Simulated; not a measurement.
# Sr4Mn2O8, PBE +U: a self-consistent calculation at fixed positions

Program: an electronic-structure code (development build), plane waves with its own PAW datasets. The cell matches entry 1008125 of the Crystallography Open Database, at 1.032 times its volume per atom.

## Input

Lengths are in Å, energies in eV and positions fractional. Keys for the starting density, mixing and convergence are left out.

```yaml
crystal:
  lattice:
    - [-3.82693246, 3.82693246, 12.62776551]
    - [1.91346623, -1.91346623, 6.31388276]
    - [1.91346623, 1.91346623, -6.31388276]
  atoms:
    - { symbol: Sr, position: [0.178, 0.356, 0.0] }
    - { symbol: Sr, position: [0.678, 0.356, 0.0] }
    - { symbol: Sr, position: [0.322, 0.644, 0.0] }
    - { symbol: Sr, position: [0.822, 0.644, 0.0] }
    - { symbol: Mn, position: [0.0, 0.0, 0.0], spin: 4.5 }
    - { symbol: Mn, position: [0.5, 0.0, 0.0], spin: -4.5 }
    - { symbol: O, position: [0.25, 0.0, 0.5] }
    - { symbol: O, position: [0.75, 0.0, 0.5] }
    - { symbol: O, position: [0.0, 0.5, 0.5] }
    - { symbol: O, position: [0.5, 0.5, 0.5] }
    - { symbol: O, position: [0.0785, 0.157, 0.0] }
    - { symbol: O, position: [0.5785, 0.157, 0.0] }
    - { symbol: O, position: [0.4215, 0.843, 0.0] }
    - { symbol: O, position: [0.9215, 0.843, 0.0] }
kpoints:
  mp_grid: { grid: [3, 5, 7], shift: [0.0, 0.5, 0.0] }
magnetization:
  spin_polarized: true
scf:
  occupations: { method: cold, width: 0.0137 }
hamiltonian:
  pseudopotentials: { kind: paw }
  xc: pbe
  hubbard:
    projectors: all-electron-ortho-atomic
    sites: [{ species: Mn, l: d, u_eff: 2.26 }]
basis:
  ecutwfc: 420
```

## Result

- Free energy: -26525.4081 eV per cell, -1894.6720 eV per atom (its zero depends on the PAW datasets)
- Energy extrapolated to zero smearing: -26525.4081 eV per cell
- Valence electrons: 118
- k-points at the start of the run: 53
- Spin: collinear
- Total spin moment of the cell: about 0.0 μB

Electrons near each atom are the smooth valence density's integral over a sphere (radii in Å: Sr 1.40, Mn 1.40, O 0.95). The spheres may overlap, only waves up to 11 Å⁻¹ are summed, and the values aren't ionic charges. The spin moments are the program's own, from other spheres that don't overlap.

| Atom | Electrons | Spin moment, μB |
|---|---|---|
| Sr 1 | 8.11 | 0.00 |
| Sr 2 | 8.11 | 0.00 |
| Sr 3 | 8.11 | 0.00 |
| Sr 4 | 8.11 | 0.00 |
| Mn 5 | 15.50 | 2.51 |
| Mn 6 | 15.50 | -2.51 |
| O 7 | 5.73 | 0.00 |
| O 8 | 5.73 | 0.00 |
| O 9 | 5.74 | 0.04 |
| O 10 | 5.74 | -0.04 |
| O 11 | 5.63 | -0.01 |
| O 12 | 5.63 | 0.01 |
| O 13 | 5.63 | 0.01 |
| O 14 | 5.63 | -0.01 |

Long-wave Fourier components of the smooth valence density, as its integral over the cell times exp(-iG·r), in electrons:

| h k l | d, Å | Re | Im |
|---|---|---|---|
| 2 1 -1 | 6.314 | 33.1 | 0.00 |
| 0 1 -1 | 3.662 | 19.5 | 0.00 |
| 0 1 0 | 3.662 | 19.5 | 0.00 |
| 2 0 -1 | 3.662 | 19.5 | 0.00 |
| 2 0 0 | 3.662 | 19.5 | 0.00 |
| 4 2 -2 | 3.157 | 8.68 | 0.00 |
| 2 2 -2 | 2.832 | 18.2 | 0.00 |
| 2 2 -1 | 2.832 | 18.1 | 0.00 |
| 4 1 -2 | 2.832 | 18.1 | 0.00 |
| 4 1 -1 | 2.832 | 18.2 | 0.00 |
| 0 0 1 | 2.706 | 35.5 | 0.00 |
| 2 -1 0 | 2.706 | 35.5 | 0.00 |
| 0 2 -1 | 2.487 | -7.31 | 0.00 |
| 2 1 -2 | 2.487 | -7.31 | 0.00 |

This state isn't known to be the ground state.
